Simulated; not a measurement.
# Cr10B6, PBE: a self-consistent calculation at fixed positions

Program: an electronic-structure code (development build), plane waves with its own PAW datasets. The cell is a slab in vacuum. It was generated, and needn't be a real material.

## Input

Lengths are in Å, energies in eV and positions fractional. Keys for the starting density, mixing and convergence are left out.

```yaml
crystal:
  lattice:
    - [6.706953, 0.0, 0.0]
    - [2.276155, 5.171901, 0.0]
    - [0.0, 0.0, 13.837685]
  atoms:
    - { symbol: Cr, position: [0.057238, 0.653076, 0.322481] }
    - { symbol: Cr, position: [0.740512, 0.290364, 0.012925] }
    - { symbol: Cr, position: [0.983729, 0.293332, 0.192882] }
    - { symbol: Cr, position: [0.918066, 0.886336, 0.137807] }
    - { symbol: Cr, position: [0.347098, 0.683231, 0.055698] }
    - { symbol: Cr, position: [0.418079, 0.141834, 0.09863] }
    - { symbol: Cr, position: [0.646635, 0.883264, 0.282716] }
    - { symbol: Cr, position: [0.571725, 0.376661, 0.217778] }
    - { symbol: Cr, position: [0.248362, 0.913822, 0.221054] }
    - { symbol: Cr, position: [0.005467, 0.494319, 0.017] }
    - { symbol: B, position: [0.826192, 0.095717, 0.303826] }
    - { symbol: B, position: [0.666568, 0.702567, 0.114081] }
    - { symbol: B, position: [0.086353, 0.071589, 0.077925] }
    - { symbol: B, position: [0.156753, 0.531833, 0.14815] }
    - { symbol: B, position: [0.38653, 0.700939, 0.317657] }
    - { symbol: B, position: [0.241663, 0.241644, 0.259542] }
kpoints:
  mp_grid: { grid: [3, 4, 1], shift: [0.5, 0.0, 0.0] }
magnetization:
  spin_polarized: false
scf:
  occupations: { method: fermi_dirac }
  lower_state_search: "off"
hamiltonian:
  pseudopotentials: { kind: paw }
  xc: pbe
basis:
  ecutwfc: 420
```

## Result

- Free energy: -34694.9554 eV per cell, -2168.4347 eV per atom (its zero depends on the PAW datasets)
- Energy extrapolated to zero smearing: -34694.5450 eV per cell
- Valence electrons: 158
- k-points at the start of the run: 7
- Spin: not polarised

Electrons near each atom are the smooth valence density's integral over a sphere (radii in Å: Cr 1.40, B 1.15). The spheres may overlap, only waves up to 11 Å⁻¹ are summed, and the values aren't ionic charges.

| Atom | Electrons |
|---|---|
| Cr 1 | 13.15 |
| Cr 2 | 13.07 |
| Cr 3 | 14.23 |
| Cr 4 | 13.82 |
| Cr 5 | 13.32 |
| Cr 6 | 13.26 |
| Cr 7 | 13.29 |
| Cr 8 | 13.33 |
| Cr 9 | 14.42 |
| Cr 10 | 13.26 |
| B 11 | 2.62 |
| B 12 | 2.50 |
| B 13 | 3.08 |
| B 14 | 2.99 |
| B 15 | 2.87 |
| B 16 | 3.03 |

Long-wave Fourier components of the smooth valence density, as its integral over the cell times exp(-iG·r), in electrons:

| h k l | d, Å | Re | Im |
|---|---|---|---|
| 0 0 1 | 13.838 | 65.4 | -105 |
| 0 0 2 | 6.919 | -21.3 | -44.2 |
| 1 0 0 | 6.139 | 11.6 | -1.61 |
| 1 0 1 | 5.611 | -0.17 | -5.62 |
| 1 0 -1 | 5.611 | 7.81 | 5.17 |
| 0 1 0 | 5.172 | -2.00 | 1.70 |
| 1 1 0 | 5.093 | 5.99 | 4.69 |
| 0 1 1 | 4.845 | -0.85 | -22.9 |
| 0 1 -1 | 4.845 | -14.1 | -4.48 |
| 1 1 1 | 4.780 | 13.2 | -7.61 |
| 1 1 -1 | 4.780 | 3.91 | -3.75 |
| 0 0 3 | 4.613 | 11.1 | 2.14 |
| 1 0 2 | 4.592 | -4.71 | 3.43 |
| 1 0 -2 | 4.592 | 8.36 | 0.82 |

This state isn't known to be the ground state.
